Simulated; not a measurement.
# Ir2LiO6Ag3, a composed functional: a self-consistent calculation at fixed positions

Program: an electronic-structure code (development build), plane waves with its own PAW datasets. The cell is strained, with displaced atoms. It was generated, and needn't be a real material.

## Input

Lengths are in Å, energies in eV and positions fractional. Keys for the starting density, mixing and convergence are left out.

```yaml
crystal:
  lattice:
    - [2.761948, 4.58285, 0.001035]
    - [2.664155, -4.526347, 0.089178]
    - [1.740378, 0.07943, -6.275276]
  atoms:
    - { symbol: Ir, position: [0.326186, 0.657025, 0.994159] }
    - { symbol: Ir, position: [0.665853, 0.33086, 0.019278] }
    - { symbol: Li, position: [0.004539, 0.987523, 0.002706] }
    - { symbol: O, position: [0.421691, 0.408211, 0.812908] }
    - { symbol: O, position: [0.600511, 0.593908, 0.198341] }
    - { symbol: O, position: [0.715639, 0.037411, 0.846694] }
    - { symbol: O, position: [0.940459, 0.280326, 0.162239] }
    - { symbol: O, position: [0.26213, 0.935074, 0.175471] }
    - { symbol: O, position: [0.044396, 0.721588, 0.837728] }
    - { symbol: Ag, position: [0.833686, 0.194622, 0.497114] }
    - { symbol: Ag, position: [0.160289, 0.820861, 0.507048] }
    - { symbol: Ag, position: [0.496886, 0.500322, 0.492828] }
kpoints:
  mp_grid: { grid: [4, 4, 3], shift: [0.5, 0.0, 0.5] }
magnetization:
  spin_polarized: false
scf:
  occupations: { method: methfessel_paxton, width: 0.1561 }
  lower_state_search: "off"
hamiltonian:
  pseudopotentials: { kind: paw }
  xc: { exchange: r2scan, correlation: pbe }
basis:
  ecutwfc: 500
```

## Result

- Free energy: -50313.5211 eV per cell, -4192.7934 eV per atom (its zero depends on the PAW datasets)
- Energy extrapolated to zero smearing: -50313.5180 eV per cell
- Valence electrons: 130
- k-points at the start of the run: 24
- Spin: not polarised

Electrons near each atom are the smooth valence density's integral over a sphere (radii in Å: Ir 1.40, Li 1.40, O 0.95, Ag 1.40). The spheres may overlap, only waves up to 11 Å⁻¹ are summed, and the values aren't ionic charges.

| Atom | Electrons |
|---|---|
| Ir 1 | 16.00 |
| Ir 2 | 16.09 |
| Li 3 | 3.54 |
| O 4 | 5.69 |
| O 5 | 5.76 |
| O 6 | 5.66 |
| O 7 | 5.73 |
| O 8 | 5.67 |
| O 9 | 5.68 |
| Ag 10 | 18.00 |
| Ag 11 | 18.09 |
| Ag 12 | 18.43 |

Long-wave Fourier components of the smooth valence density, as its integral over the cell times exp(-iG·r), in electrons:

| h k l | d, Å | Re | Im |
|---|---|---|---|
| 0 0 1 | 6.302 | -3.62 | -2.13 |
| 1 0 0 | 4.580 | -10.1 | 0.60 |
| 1 -1 0 | 4.553 | -12.8 | -1.86 |
| 0 1 0 | 4.520 | -15.4 | 0.08 |
| 1 0 1 | 4.189 | -7.43 | 1.12 |
| 0 1 1 | 4.094 | -9.13 | 1.72 |
| 1 -1 1 | 3.726 | -9.06 | 1.21 |
| 1 -1 -1 | 3.657 | -7.20 | 0.82 |
| 0 1 -1 | 3.360 | -2.42 | -0.78 |
| 1 0 -1 | 3.358 | -9.17 | -0.28 |
| 0 0 2 | 3.151 | 45.8 | -0.17 |
| 1 0 2 | 2.928 | -5.05 | -1.94 |
| 0 1 2 | 2.878 | -11.5 | -1.80 |
| 1 1 1 | 2.674 | -33.4 | 0.53 |

This state isn't known to be the ground state.
